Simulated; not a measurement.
# C2NOH3, a composed functional: a self-consistent calculation at fixed positions

Program: an electronic-structure code (development build), plane waves with its own PAW datasets. The system is an isolated atom, molecule or cluster in a periodic box.

## Input

Lengths are in Å, energies in eV and positions fractional. Keys for the starting density, mixing and convergence are left out.

```yaml
crystal:
  lattice:
    - [10.147778, 0.0, 0.0]
    - [0.0, 10.754072, 0.0]
    - [0.0, 0.0, 9.050322]
  atoms:
    - { symbol: C, position: [0.464388153, 0.523126742, 0.509321213] }
    - { symbol: "N", position: [0.416706402, 0.619528646, 0.451339913] }
    - { symbol: C, position: [0.5716023, 0.440655845, 0.429014916] }
    - { symbol: O, position: [0.554064419, 0.326609199, 0.421460499] }
    - { symbol: H, position: [0.428564111, 0.498561159, 0.611905676] }
    - { symbol: H, position: [0.346122934, 0.673390801, 0.503232574] }
    - { symbol: H, position: [0.653877066, 0.480372891, 0.388094324] }
kpoints:
  mp_grid: { grid: [1, 1, 1], shift: [0.0, 0.0, 0.0] }
magnetization:
  spin_polarized: false
scf:
  occupations: { method: fixed }
  lower_state_search: "off"
hamiltonian:
  pseudopotentials: { kind: paw }
  xc: { exchange: r2scan, correlation: pbe }
basis:
  ecutwfc: 500
```

## Result

- Free energy: -1502.3161 eV per cell, -214.6166 eV per atom (its zero depends on the PAW datasets)
- Valence electrons: 22
- k-points at the start of the run: 1
- Spin: not polarised

Electrons near each atom are the smooth valence density's integral over a sphere (radii in Å: C 1.06, N 1.02, O 0.95, H 0.66). The spheres may overlap, only waves up to 11 Å⁻¹ are summed, and the values aren't ionic charges.

| Atom | Electrons |
|---|---|
| C 1 | 4.85 |
| N 2 | 5.42 |
| C 3 | 4.98 |
| O 4 | 5.90 |
| H 5 | 0.96 |
| H 6 | 0.93 |
| H 7 | 1.00 |

Long-wave Fourier components of the smooth valence density, as its integral over the cell times exp(-iG·r), in electrons:

| h k l | d, Å | Re | Im |
|---|---|---|---|
| 0 1 0 | 10.754 | -15.8 | -2.11 |
| 1 0 0 | 10.148 | -18.9 | -0.07 |
| 0 0 1 | 9.050 | -19.1 | -5.76 |
| 1 1 0 | 7.381 | 18.2 | 2.56 |
| 1 -1 0 | 7.381 | 8.78 | -2.05 |
| 0 1 1 | 6.925 | 11.7 | 4.99 |
| 0 1 -1 | 6.925 | 15.8 | -2.05 |
| 1 0 1 | 6.754 | 18.0 | 5.24 |
| 1 0 -1 | 6.754 | 14.9 | -4.48 |
| 1 1 1 | 5.720 | -15.2 | -6.62 |
| 1 1 -1 | 5.720 | -16.6 | 2.29 |
| 1 -1 1 | 5.720 | -10.7 | -0.04 |
| 1 -1 -1 | 5.720 | -4.63 | 2.55 |
| 0 2 0 | 5.377 | 3.68 | 0.76 |

This state isn't known to be the ground state.
